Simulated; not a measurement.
# F6Cs2CdK, PBE with spin-orbit coupling: a self-consistent calculation at fixed positions

Program: an electronic-structure code (development build), plane waves with its own PAW datasets. The cell is a known structure type with other elements put in, at an estimated volume. It was generated, and needn't be a real material.

## Input

Lengths are in Å, energies in eV and positions fractional. Keys for the starting density, mixing and convergence are left out.

```yaml
crystal:
  lattice:
    - [0.0, 6.245863, 0.0]
    - [6.245863, 0.0, 0.0]
    - [3.122931, 3.122931, -4.578362]
  atoms:
    - { symbol: F, position: [0.218, 0.218, 0.564] }
    - { symbol: F, position: [0.782, 0.782, 0.436] }
    - { symbol: F, position: [0.21, 0.21, 0.0] }
    - { symbol: F, position: [0.21, 0.79, 0.0] }
    - { symbol: F, position: [0.79, 0.79, 0.0] }
    - { symbol: F, position: [0.79, 0.21, 0.0] }
    - { symbol: Cs, position: [0.25, 0.75, 0.5] }
    - { symbol: Cs, position: [0.75, 0.25, 0.5] }
    - { symbol: Cd, position: [0.0, 0.0, 0.0] }
    - { symbol: K, position: [0.5, 0.5, 0.0] }
kpoints:
  mp_grid: { grid: [4, 4, 4], shift: [0.0, 0.0, 0.5] }
magnetization:
  noncollinear: true
  spin_orbit: true
scf:
  occupations: { method: fermi_dirac }
hamiltonian:
  pseudopotentials: { kind: paw_fr }
  xc: pbe
basis:
  ecutwfc: 420
```

## Result

- Free energy: -25998.7852 eV per cell, -2599.8785 eV per atom (its zero depends on the PAW datasets)
- Energy extrapolated to zero smearing: -25998.6971 eV per cell
- Valence electrons: 89
- k-points at the start of the run: 64 (the crystal's symmetry wasn't imposed)
- Spin: spinor wavefunctions, with every site's spin moment under 0.01 μB

Electrons near each atom are the smooth valence density's integral over a sphere (radii in Å: F 0.96, Cs 1.40, Cd 1.40, K 1.40). The spheres may overlap, only waves up to 11 Å⁻¹ are summed, and the values aren't ionic charges.

| Atom | Electrons |
|---|---|
| F 1 | 6.74 |
| F 2 | 6.74 |
| F 3 | 6.77 |
| F 4 | 6.77 |
| F 5 | 6.77 |
| F 6 | 6.77 |
| Cs 7 | 6.70 |
| Cs 8 | 6.70 |
| Cd 9 | 20.39 |
| K 10 | 7.91 |

Long-wave Fourier components of the smooth valence density, as its integral over the cell times exp(-iG·r), in electrons:

| h k l | d, Å | Re | Im |
|---|---|---|---|
| 0 1 0 | 5.160 | 19.0 | 0.00 |
| 1 0 0 | 5.160 | 19.0 | 0.00 |
| 0 1 1 | 5.160 | 19.0 | 0.00 |
| 1 0 1 | 5.160 | 19.0 | 0.00 |
| 0 0 1 | 4.578 | 26.0 | 0.00 |
| 1 -1 0 | 4.417 | 26.7 | 0.00 |
| 1 1 1 | 4.417 | 26.7 | 0.00 |
| 1 1 0 | 3.179 | 16.7 | 0.00 |
| 1 -1 1 | 3.179 | 16.7 | 0.00 |
| 1 -1 -1 | 3.179 | 16.7 | 0.00 |
| 1 1 2 | 3.179 | 16.7 | 0.00 |
| 0 2 1 | 3.123 | 17.1 | 0.00 |
| 2 0 1 | 3.123 | 17.1 | 0.00 |
| 0 1 -1 | 2.742 | 7.13 | 0.00 |

A later search on this cell and these settings reached a state 3.8 meV per atom lower, so the state above isn't the ground state.
